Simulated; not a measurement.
# Ru2Ti2O6, PBE: a self-consistent calculation at fixed positions

Program: an electronic-structure code (development build), plane waves with its own PAW datasets. The cell is a known structure type with other elements put in, then strained and with its atoms displaced. It was generated, and needn't be a real material.

## Input

Lengths are in Å, energies in eV and positions fractional. Keys for the starting density, mixing and convergence are left out.

```yaml
crystal:
  lattice:
    - [2.58283, 4.316399, 0.047594]
    - [-2.585478, 4.317928, 0.040269]
    - [-2.577882, 1.486315, 4.614662]
  atoms:
    - { symbol: Ru, position: [0.35397, 0.288118, 0.066487] }
    - { symbol: Ru, position: [0.640037, 0.711071, 0.936705] }
    - { symbol: Ti, position: [0.144583, 0.712777, 0.435443] }
    - { symbol: Ti, position: [0.861449, 0.285239, 0.570132] }
    - { symbol: O, position: [0.560778, 0.212615, 0.740025] }
    - { symbol: O, position: [0.235759, 0.821467, 0.744528] }
    - { symbol: O, position: [0.955297, 0.476529, 0.739777] }
    - { symbol: O, position: [0.428823, 0.79557, 0.257732] }
    - { symbol: O, position: [0.774041, 0.176402, 0.262628] }
    - { symbol: O, position: [0.050521, 0.51501, 0.261115] }
kpoints:
  mp_grid: { grid: [4, 5, 4], shift: [0.0, 0.0, 0.5] }
magnetization:
  spin_polarized: false
scf:
  occupations: { method: cold, width: 0.0186 }
  lower_state_search: "off"
hamiltonian:
  pseudopotentials: { kind: paw }
  xc: pbe
basis:
  ecutwfc: 420
```

## Result

- Free energy: -20163.6784 eV per cell, -2016.3678 eV per atom (its zero depends on the PAW datasets)
- Energy extrapolated to zero smearing: -20163.6785 eV per cell
- Valence electrons: 92
- k-points at the start of the run: 40
- Spin: not polarised

Electrons near each atom are the smooth valence density's integral over a sphere (radii in Å: Ru 1.40, Ti 1.40, O 0.95). The spheres may overlap, only waves up to 11 Å⁻¹ are summed, and the values aren't ionic charges.

| Atom | Electrons |
|---|---|
| Ru 1 | 15.38 |
| Ru 2 | 15.38 |
| Ti 3 | 12.16 |
| Ti 4 | 12.14 |
| O 5 | 5.78 |
| O 6 | 5.78 |
| O 7 | 5.78 |
| O 8 | 5.79 |
| O 9 | 5.77 |
| O 10 | 5.77 |

Long-wave Fourier components of the smooth valence density, as its integral over the cell times exp(-iG·r), in electrons:

| h k l | d, Å | Re | Im |
|---|---|---|---|
| 0 0 1 | 4.603 | 4.28 | 0.07 |
| 1 0 0 | 4.237 | -2.18 | -1.03 |
| 0 1 1 | 4.233 | -1.62 | 0.00 |
| 1 1 0 | 4.096 | -1.86 | -0.74 |
| 0 1 0 | 3.719 | -12.1 | -0.35 |
| 1 0 -1 | 3.709 | -13.2 | 0.02 |
| 1 1 1 | 3.694 | -11.9 | -0.18 |
| 1 0 1 | 2.741 | -25.3 | -0.19 |
| 0 1 2 | 2.735 | -24.9 | 0.93 |
| 1 1 -1 | 2.670 | -24.6 | -0.55 |
| 1 -1 -1 | 2.584 | 18.6 | 0.13 |
| 1 2 1 | 2.515 | 17.0 | 0.03 |
| 2 1 0 | 2.514 | 16.8 | 0.23 |
| 1 1 2 | 2.348 | -1.05 | 0.63 |

This state isn't known to be the ground state.
